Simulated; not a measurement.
# Yb2Zn2B2, PBE +U: a self-consistent calculation at fixed positions

Program: an electronic-structure code (development build), plane waves with its own PAW datasets. The cell is a known structure type with other elements put in, at an estimated volume. It was generated, and needn't be a real material.

## Input

Lengths are in Å, energies in eV and positions fractional. Keys for the starting density, mixing and convergence are left out.

```yaml
crystal:
  lattice:
    - [2.08024469, 3.6030883, 0.0]
    - [-2.08024469, 3.6030883, 0.0]
    - [0.0, 0.0, 6.69043266]
  atoms:
    - { symbol: Yb, position: [0.0, 0.0, 0.25] }
    - { symbol: Yb, position: [0.0, 0.0, 0.75] }
    - { symbol: Zn, position: [0.3333, 0.3334, 0.0619] }
    - { symbol: Zn, position: [0.6666, 0.6667, 0.5619] }
    - { symbol: B, position: [0.3333, 0.3334, 0.4778] }
    - { symbol: B, position: [0.6666, 0.6667, 0.9778] }
kpoints:
  mp_grid: { grid: [5, 5, 3], shift: [0.0, 0.0, 0.0] }
magnetization:
  spin_polarized: true
scf:
  occupations: { method: fermi_dirac }
hamiltonian:
  pseudopotentials: { kind: paw }
  xc: pbe
  hubbard:
    projectors: all-electron-ortho-atomic
    sites: [{ species: Yb, l: f, u_eff: 5.84 }]
basis:
  ecutwfc: 420
```

## Result

- Free energy: -34537.4143 eV per cell, -5756.2357 eV per atom (its zero depends on the PAW datasets)
- Energy extrapolated to zero smearing: -34537.3404 eV per cell
- Valence electrons: 78
- k-points at the start of the run: 24
- Spin: collinear, with every site's spin moment under 0.01 μB

Electrons near each atom are the smooth valence density's integral over a sphere (radii in Å: Yb 1.40, Zn 1.40, B 1.15). The spheres may overlap, only waves up to 11 Å⁻¹ are summed, and the values aren't ionic charges.

| Atom | Electrons |
|---|---|
| Yb 1 | 22.25 |
| Yb 2 | 22.25 |
| Zn 3 | 11.44 |
| Zn 4 | 11.44 |
| B 5 | 2.40 |
| B 6 | 2.40 |

Long-wave Fourier components of the smooth valence density, as its integral over the cell times exp(-iG·r), in electrons:

| h k l | d, Å | Re | Im |
|---|---|---|---|
| 0 1 0 | 3.603 | 25.3 | 0.00 |
| 1 0 0 | 3.603 | 25.3 | 0.00 |
| 1 1 0 | 3.603 | 25.3 | 0.00 |
| 0 0 2 | 3.345 | -19.3 | -11.7 |
| 0 1 1 | 3.172 | -6.10 | -11.4 |
| 0 1 -1 | 3.172 | 6.10 | -11.4 |
| 1 0 1 | 3.172 | -6.10 | -11.4 |
| 1 0 -1 | 3.172 | 6.10 | -11.4 |
| 1 1 1 | 3.172 | 6.10 | 11.4 |
| 1 1 -1 | 3.172 | -6.10 | 11.4 |
| 0 1 2 | 2.451 | -34.9 | 4.96 |
| 0 1 -2 | 2.451 | -34.9 | -4.96 |
| 1 0 2 | 2.451 | -34.9 | 4.96 |
| 1 0 -2 | 2.451 | -34.9 | -4.96 |

This state isn't known to be the ground state.
